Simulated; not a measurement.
# Al8C3N4, PBE: a self-consistent calculation at fixed positions

Program: an electronic-structure code (development build), plane waves with its own PAW datasets. The cell matches entry 2311039 of the Crystallography Open Database, at 0.992 times its volume per atom.

## Input

Lengths are in Å, energies in eV and positions fractional. Keys for the starting density, mixing and convergence are left out.

```yaml
crystal:
  lattice:
    - [3.202006, 0.0, 0.0]
    - [-1.601003, 2.773021, 0.0]
    - [0.0, -1.848678, 18.308576]
  atoms:
    - { symbol: Al, position: [0.6852, 0.3704, 0.0556] }
    - { symbol: Al, position: [0.2268, 0.4536, 0.6804] }
    - { symbol: C, position: [0.1898, 0.3796, 0.5694] }
    - { symbol: Al, position: [0.9365, 0.873, 0.8095] }
    - { symbol: Al, position: [0.0633, 0.1266, 0.1899] }
    - { symbol: "N", position: [0.7212, 0.4424, 0.1636] }
    - { symbol: Al, position: [0.8522, 0.7044, 0.5566] }
    - { symbol: C, position: [0.8112, 0.6224, 0.4336] }
    - { symbol: Al, position: [0.315, 0.63, 0.945] }
    - { symbol: "N", position: [0.2788, 0.5576, 0.8364] }
    - { symbol: Al, position: [0.1494, 0.2988, 0.4482] }
    - { symbol: "N", position: [0.0993, 0.1986, 0.2979] }
    - { symbol: C, position: [0.0, 0.0, 0.0] }
    - { symbol: "N", position: [0.9005, 0.801, 0.7015] }
    - { symbol: Al, position: [0.7752, 0.5504, 0.3256] }
kpoints:
  mp_grid: { grid: [6, 6, 1], shift: [0.0, 0.0, 0.0] }
magnetization:
  spin_polarized: false
scf:
  occupations: { method: fermi_dirac }
  lower_state_search: "off"
hamiltonian:
  pseudopotentials: { kind: paw }
  xc: pbe
basis:
  ecutwfc: 420
```

## Result

- Free energy: -6597.6525 eV per cell, -439.8435 eV per atom (its zero depends on the PAW datasets)
- Energy extrapolated to zero smearing: -6597.6034 eV per cell
- Valence electrons: 56
- k-points at the start of the run: 13
- Spin: not polarised

Electrons near each atom are the smooth valence density's integral over a sphere (radii in Å: Al 1.40, C 1.06, N 1.02). The spheres may overlap, only waves up to 11 Å⁻¹ are summed, and the values aren't ionic charges.

| Atom | Electrons |
|---|---|
| Al 1 | 2.72 |
| Al 2 | 3.31 |
| C 3 | 4.22 |
| Al 4 | 3.20 |
| Al 5 | 3.19 |
| N 6 | 5.09 |
| Al 7 | 3.44 |
| C 8 | 4.23 |
| Al 9 | 2.71 |
| N 10 | 5.08 |
| Al 11 | 3.43 |
| N 12 | 5.10 |
| C 13 | 3.98 |
| N 14 | 5.14 |
| Al 15 | 3.22 |

Long-wave Fourier components of the smooth valence density, as its integral over the cell times exp(-iG·r), in electrons:

| h k l | d, Å | Re | Im |
|---|---|---|---|
| 0 0 1 | 18.309 | -1.62 | 0.18 |
| 0 0 2 | 9.154 | -2.47 | -0.15 |
| 0 0 3 | 6.103 | -0.14 | -0.02 |
| 0 0 4 | 4.577 | 1.18 | 0.05 |
| 0 0 5 | 3.662 | 1.95 | -0.10 |
| 0 0 6 | 3.051 | 7.51 | 0.25 |
| 0 1 -1 | 2.769 | 9.16 | 0.00 |
| 1 0 0 | 2.769 | 9.16 | 0.00 |
| 1 -1 0 | 2.769 | 9.16 | 0.00 |
| 0 1 0 | 2.759 | -6.07 | 0.03 |
| 1 0 -1 | 2.759 | -6.07 | -0.03 |
| 1 -1 1 | 2.759 | -6.07 | 0.03 |
| 0 1 -2 | 2.718 | 2.00 | 0.01 |
| 1 0 1 | 2.718 | 2.00 | -0.01 |

This state isn't known to be the ground state.
